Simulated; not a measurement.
# GeAg2Se4Ba, revPBE: a self-consistent calculation at fixed positions

Program: an electronic-structure code (development build), plane waves with its own PAW datasets. The cell is a known structure type with other elements put in, at an estimated volume. It was generated, and needn't be a real material.

## Input

Lengths are in Å, energies in eV and positions fractional. Keys for the starting density, mixing and convergence are left out.

```yaml
crystal:
  lattice:
    - [-3.496029, 3.496029, 4.104813]
    - [3.496029, -3.496029, 4.104813]
    - [3.496029, 3.496029, -4.104813]
  atoms:
    - { symbol: Ge, position: [0.5, 0.5, 0.0] }
    - { symbol: Ag, position: [0.75, 0.25, 0.5] }
    - { symbol: Ag, position: [0.25, 0.75, 0.5] }
    - { symbol: Se, position: [0.5323, 0.5323, 0.3766] }
    - { symbol: Se, position: [0.4677, 0.8443, 0.0] }
    - { symbol: Se, position: [0.1557, 0.1557, 0.6234] }
    - { symbol: Se, position: [0.8443, 0.4677, 0.0] }
    - { symbol: Ba, position: [0.0, 0.0, 0.0] }
kpoints:
  mp_grid: { grid: [4, 4, 4], shift: [0.5, 0.5, 0.5] }
magnetization:
  spin_polarized: false
scf:
  occupations: { method: fermi_dirac }
  lower_state_search: "off"
hamiltonian:
  pseudopotentials: { kind: paw }
  xc: revpbe
basis:
  ecutwfc: 420
```

## Result

- Free energy: -47346.5829 eV per cell, -5918.3229 eV per atom (its zero depends on the PAW datasets)
- Energy extrapolated to zero smearing: -47346.5825 eV per cell
- Valence electrons: 126
- k-points at the start of the run: 11
- Spin: not polarised

Electrons near each atom are the smooth valence density's integral over a sphere (radii in Å: Ge 1.40, Ag 1.40, Se 1.40, Ba 1.40). The spheres may overlap, only waves up to 11 Å⁻¹ are summed, and the values aren't ionic charges.

| Atom | Electrons |
|---|---|
| Ge 1 | 13.53 |
| Ag 2 | 18.06 |
| Ag 3 | 18.06 |
| Se 4 | 15.21 |
| Se 5 | 15.21 |
| Se 6 | 15.21 |
| Se 7 | 15.21 |
| Ba 8 | 7.34 |

Long-wave Fourier components of the smooth valence density, as the integral over the cell of the density times exp(-iG·r), in electrons:

| h k l | d, Å | Re | Im |
|---|---|---|---|
| 0 1 0 | 5.323 | -17.1 | 0.00 |
| 0 1 -1 | 5.323 | -17.1 | 0.00 |
| 1 0 0 | 5.323 | -17.1 | 0.00 |
| 1 0 -1 | 5.323 | -17.1 | 0.00 |
| 0 0 1 | 4.944 | -6.29 | 0.00 |
| 1 -1 0 | 4.944 | -6.29 | 0.00 |
| 1 1 -1 | 4.105 | -33.2 | 0.00 |
| 1 -1 1 | 3.496 | 8.51 | 0.00 |
| 1 -1 -1 | 3.496 | 8.51 | 0.00 |
| 0 2 -1 | 3.158 | 37.3 | 35.8 |
| 1 1 0 | 3.158 | 37.3 | -35.8 |
| 1 1 -2 | 3.158 | 37.3 | -35.8 |
| 2 0 -1 | 3.158 | 37.3 | 35.8 |
| 1 0 1 | 2.922 | 0.25 | 23.2 |

This state isn't known to be the ground state.
